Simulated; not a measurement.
# Ir2V2, a composed functional +U: a self-consistent calculation at fixed positions

Program: an electronic-structure code (development build), plane waves with its own PAW datasets. The cell is strained, with displaced atoms. It was generated, and needn't be a real material.

## Input

Lengths are in Å, energies in eV and positions fractional. Keys for the starting density, mixing and convergence are left out.

```yaml
crystal:
  lattice:
    - [4.048538, -0.038252, 0.110181]
    - [-0.038252, 3.763354, 0.020973]
    - [0.102699, 0.019548, 3.820858]
  atoms:
    - { symbol: Ir, position: [0.510861, 0.522819, 0.007819] }
    - { symbol: Ir, position: [0.004176, 0.007325, 0.007586] }
    - { symbol: V, position: [0.993345, 0.483745, 0.479418] }
    - { symbol: V, position: [0.512266, 0.017626, 0.48668] }
kpoints:
  mp_grid: { grid: [5, 5, 5], shift: [0.5, 0.5, 0.0] }
magnetization:
  spin_polarized: false
scf:
  occupations: { method: fermi_dirac }
  lower_state_search: "off"
hamiltonian:
  pseudopotentials: { kind: paw }
  xc:
    exchange: { pbe: { weight: 1.0, kappa: 0.597, mu: 0.2177 } }
    correlation: { pbe: { weight: 1.0, beta: 0.062 } }
  hubbard:
    projectors: all-electron-ortho-atomic
    sites:
      - { species: Ir, l: d, u: 2.83, j: 0.88 }
      - { species: V, l: d, u: 7.26, j: 0.5 }
basis:
  ecutwfc: 420
```

## Result

- Free energy: -29658.3352 eV per cell, -7414.5838 eV per atom (its zero depends on the PAW datasets)
- Energy extrapolated to zero smearing: -29658.2835 eV per cell
- Valence electrons: 60
- k-points at the start of the run: 63
- Spin: not polarised

Electrons near each atom are the smooth valence density's integral over a sphere (radii in Å: Ir 1.40, V 1.40). The spheres may overlap, only waves up to 11 Å⁻¹ are summed, and the values aren't ionic charges.

| Atom | Electrons |
|---|---|
| Ir 1 | 16.22 |
| Ir 2 | 16.24 |
| V 3 | 12.33 |
| V 4 | 12.31 |

Eigenvalues of the Hubbard occupation matrices (for one spin):

- Ir 1 5d: 0.74 0.80 0.81 0.86 0.88
- Ir 2 5d: 0.73 0.79 0.84 0.85 0.89
- V 3 3d: 0.09 0.10 0.15 0.61 0.89
- V 4 3d: 0.09 0.11 0.15 0.73 0.76

Long-wave Fourier components of the smooth valence density, as its integral over the cell times exp(-iG·r), in electrons:

| h k l | d, Å | Re | Im |
|---|---|---|---|
| 1 0 0 | 4.043 | 0.05 | 1.72 |
| 0 0 1 | 3.817 | 5.08 | -3.26 |
| 0 1 0 | 3.763 | 0.11 | -0.89 |
| 1 0 1 | 2.854 | 0.15 | -0.92 |
| 1 -1 0 | 2.783 | 2.74 | 1.10 |
| 1 1 0 | 2.727 | 2.69 | -2.24 |
| 1 0 -1 | 2.703 | -0.10 | -0.19 |
| 0 1 1 | 2.695 | -0.06 | 2.84 |
| 0 1 -1 | 2.664 | 0.20 | 2.10 |
| 1 -1 1 | 2.280 | 27.3 | 1.22 |
| 1 1 1 | 2.268 | 26.4 | -1.58 |
| 1 -1 -1 | 2.218 | 26.2 | -0.23 |
| 1 1 -1 | 2.173 | 25.1 | -2.77 |
| 2 0 0 | 2.022 | 22.9 | -1.53 |

This state isn't known to be the ground state.
